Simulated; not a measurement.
# ZrBr4O4N2Cu, r2SCAN +U: a self-consistent calculation at fixed positions

Program: an electronic-structure code (development build), plane waves with its own PAW datasets. The cell is a crystal's, with a point defect. It was generated, and needn't be a real material.

## Input

Lengths are in Å, energies in eV and positions fractional. Keys for the starting density, mixing and convergence are left out.

```yaml
crystal:
  lattice:
    - [6.603495, 0.037259, -0.090939]
    - [-2.930838, 6.347836, 0.151329]
    - [-0.765928, -1.474677, 7.525326]
  atoms:
    - { symbol: Zr, position: [0.995704, 0.505092, 0.016313] }
    - { symbol: Br, position: [0.369852, 0.661196, 0.817894] }
    - { symbol: Br, position: [0.618303, 0.365378, 0.135033] }
    - { symbol: Br, position: [0.230316, 0.717837, 0.316962] }
    - { symbol: Br, position: [0.766952, 0.262394, 0.63808] }
    - { symbol: O, position: [0.946688, 0.754307, 0.957907] }
    - { symbol: O, position: [0.069897, 0.277422, 0.028893] }
    - { symbol: O, position: [0.218172, 0.263675, 0.443474] }
    - { symbol: O, position: [0.742413, 0.741117, 0.568772] }
    - { symbol: "N", position: [0.170148, 0.029651, 0.748896] }
    - { symbol: "N", position: [0.775222, 0.92629, 0.224543] }
    - { symbol: Cu, position: [0.799881, 0.9621, 0.77995] }
kpoints:
  mp_grid: { grid: [3, 3, 3], shift: [0.5, 0.0, 0.0] }
magnetization:
  spin_polarized: false
scf:
  occupations: { method: cold, width: 0.0179 }
  lower_state_search: "off"
hamiltonian:
  pseudopotentials: { kind: paw }
  xc: r2scan
  hubbard:
    projectors: all-electron-ortho-atomic
    sites: [{ species: Cu, l: d, u_eff: 1.01 }]
basis:
  ecutwfc: 500
```

## Result

- Free energy: -25014.4566 eV per cell, -2084.5381 eV per atom (its zero depends on the PAW datasets)
- Energy extrapolated to zero smearing: -25014.4566 eV per cell
- Valence electrons: 93
- k-points at the start of the run: 14
- Spin: not polarised

Electrons near each atom are the smooth valence density's integral over a sphere (radii in Å: Zr 1.40, Br 1.40, O 0.95, N 1.02, Cu 1.40). The spheres may overlap, only waves up to 11 Å⁻¹ are summed, and the values aren't ionic charges.

| Atom | Electrons |
|---|---|
| Zr 1 | 10.40 |
| Br 2 | 5.88 |
| Br 3 | 5.96 |
| Br 4 | 5.96 |
| Br 5 | 5.91 |
| O 6 | 5.44 |
| O 7 | 5.55 |
| O 8 | 5.06 |
| O 9 | 5.21 |
| N 10 | 3.96 |
| N 11 | 3.89 |
| Cu 12 | 18.05 |

Eigenvalues of the Hubbard occupation matrices (for one spin):

- Cu 12 3d: 0.81 0.91 0.98 0.99 0.99

Long-wave Fourier components of the smooth valence density, as its integral over the cell times exp(-iG·r), in electrons:

| h k l | d, Å | Re | Im |
|---|---|---|---|
| 0 0 1 | 7.538 | 15.0 | 17.5 |
| 0 1 0 | 6.267 | 5.72 | 6.13 |
| 1 0 0 | 5.916 | 22.3 | 16.4 |
| 1 -1 0 | 5.706 | 7.03 | 16.3 |
| 0 1 -1 | 5.296 | -1.91 | -16.6 |
| 1 0 -1 | 5.114 | 29.9 | -2.08 |
| 1 -1 -1 | 4.575 | 4.15 | -9.88 |
| 1 -1 1 | 4.525 | -20.3 | 10.0 |
| 0 1 1 | 4.452 | -13.2 | 19.5 |
| 1 0 1 | 4.300 | -1.33 | 7.64 |
| 0 0 2 | 3.769 | -5.08 | 1.22 |
| 1 1 0 | 3.596 | -5.01 | 15.1 |
| 1 1 -1 | 3.544 | 5.79 | 0.85 |
| 0 1 -2 | 3.513 | -16.5 | -14.9 |

This state isn't known to be the ground state.
